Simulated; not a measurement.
# KZn4P3, PBE: a self-consistent calculation at fixed positions

Program: an electronic-structure code (development build), plane waves with its own PAW datasets. The cell is disordered. It was generated, and needn't be a real material.

## Input

Lengths are in Å, energies in eV and positions fractional. Keys for the starting density, mixing and convergence are left out.

```yaml
crystal:
  lattice:
    - [5.064974, -1.050502, -0.434005]
    - [0.45354, 5.047535, -0.633761]
    - [-0.186898, 0.227163, 6.452898]
  atoms:
    - { symbol: K, position: [0.147687, 0.078939, 0.647601] }
    - { symbol: Zn, position: [0.292655, 0.026871, 0.150908] }
    - { symbol: Zn, position: [0.657086, 0.869829, 0.864477] }
    - { symbol: Zn, position: [0.81286, 0.175182, 0.221699] }
    - { symbol: Zn, position: [0.562719, 0.70947, 0.37801] }
    - { symbol: P, position: [0.499282, 0.442385, 0.01149] }
    - { symbol: P, position: [0.97603, 0.5983, 0.06629] }
    - { symbol: P, position: [0.684718, 0.414376, 0.669202] }
kpoints:
  mp_grid: { grid: [4, 4, 3], shift: [0.5, 0.0, 0.5] }
magnetization:
  spin_polarized: false
scf:
  occupations: { method: gaussian, width: 0.0473 }
  lower_state_search: "off"
hamiltonian:
  pseudopotentials: { kind: paw }
  xc: pbe
basis:
  ecutwfc: 420
```

## Result

- Free energy: -17078.7781 eV per cell, -2134.8473 eV per atom (its zero depends on the PAW datasets)
- Energy extrapolated to zero smearing: -17078.7757 eV per cell
- Valence electrons: 72
- k-points at the start of the run: 24
- Spin: not polarised

Electrons near each atom are the smooth valence density's integral over a sphere (radii in Å: K 1.40, Zn 1.40, P 1.39). The spheres may overlap, only waves up to 11 Å⁻¹ are summed, and the values aren't ionic charges.

| Atom | Electrons |
|---|---|
| K 1 | 7.91 |
| Zn 2 | 11.18 |
| Zn 3 | 11.22 |
| Zn 4 | 11.17 |
| Zn 5 | 11.07 |
| P 6 | 4.46 |
| P 7 | 4.27 |
| P 8 | 4.26 |

Long-wave Fourier components of the smooth valence density, as the integral over the cell of the density times exp(-iG·r), in electrons:

| h k l | d, Å | Re | Im |
|---|---|---|---|
| 0 0 1 | 6.378 | 8.71 | -11.3 |
| 1 0 0 | 5.120 | -11.3 | 10.3 |
| 0 1 0 | 5.052 | 16.5 | 2.21 |
| 1 0 -1 | 4.272 | 0.58 | -0.79 |
| 0 1 -1 | 4.180 | 9.81 | 0.56 |
| 1 -1 0 | 3.823 | 6.50 | 6.69 |
| 0 1 1 | 3.772 | 1.35 | -3.57 |
| 1 0 1 | 3.762 | -0.19 | 2.58 |
| 1 1 0 | 3.405 | -2.29 | -19.8 |
| 1 -1 -1 | 3.304 | -7.20 | -11.3 |
| 1 -1 1 | 3.255 | -5.34 | 5.36 |
| 1 1 -1 | 3.222 | 0.79 | 16.6 |
| 0 0 2 | 3.189 | -11.0 | -2.52 |
| 1 0 -2 | 2.880 | 14.0 | 9.38 |

This state isn't known to be the ground state.
